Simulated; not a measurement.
# AsNa, r2SCAN: a self-consistent calculation at fixed positions

Program: an electronic-structure code (development build), plane waves with its own PAW datasets. The system is an isolated atom, molecule or cluster in a periodic box.

## Input

Lengths are in Å, energies in eV and positions fractional. Keys for the starting density, mixing and convergence are left out.

```yaml
crystal:
  lattice:
    - [10.442138, 0.0, 0.0]
    - [0.0, 11.27772, 0.0]
    - [0.0, 0.0, 12.080701]
  atoms:
    - { symbol: As, position: [0.246191, 0.593935, 0.665774] }
    - { symbol: Na, position: [0.070684, 0.537361, 0.835784] }
kpoints:
  mp_grid: { grid: [1, 1, 1], shift: [0.0, 0.0, 0.0] }
magnetization:
  spin_polarized: false
scf:
  occupations: { method: fermi_dirac }
  lower_state_search: "off"
hamiltonian:
  pseudopotentials: { kind: paw }
  xc: r2scan
basis:
  ecutwfc: 500
```

## Result

- Free energy: -6349.6368 eV per cell, -3174.8184 eV per atom (its zero depends on the PAW datasets)
- Energy extrapolated to zero smearing: -6349.4836 eV per cell
- Valence electrons: 24
- k-points at the start of the run: 1
- Spin: not polarised

Electrons near each atom are the smooth valence density's integral over a sphere (radii in Å: As 1.40, Na 1.40). The spheres may overlap, only waves up to 11 Å⁻¹ are summed, and the values aren't ionic charges.

| Atom | Electrons |
|---|---|
| As 1 | 13.62 |
| Na 2 | 8.17 |

Long-wave Fourier components of the smooth valence density, as its integral over the cell times exp(-iG·r), in electrons:

| h k l | d, Å | Re | Im |
|---|---|---|---|
| 0 0 1 | 12.081 | -3.34 | 20.1 |
| 0 1 0 | 11.278 | -20.4 | 10.2 |
| 1 0 0 | 10.442 | 7.79 | -18.4 |
| 0 1 1 | 8.244 | -6.55 | -20.2 |
| 0 1 -1 | 8.244 | 10.6 | 14.1 |
| 1 0 1 | 7.900 | 18.9 | 12.0 |
| 1 0 -1 | 7.900 | -11.9 | -1.26 |
| 1 1 0 | 7.662 | 1.37 | 17.2 |
| 1 -1 0 | 7.662 | -16.1 | 13.4 |
| 1 1 1 | 6.470 | -21.3 | -2.22 |
| 1 1 -1 | 6.470 | 7.63 | -4.31 |
| 1 -1 1 | 6.470 | -11.1 | -18.4 |
| 1 -1 -1 | 6.470 | 11.2 | 8.77 |
| 0 0 2 | 6.040 | -10.5 | -4.87 |

This state isn't known to be the ground state.
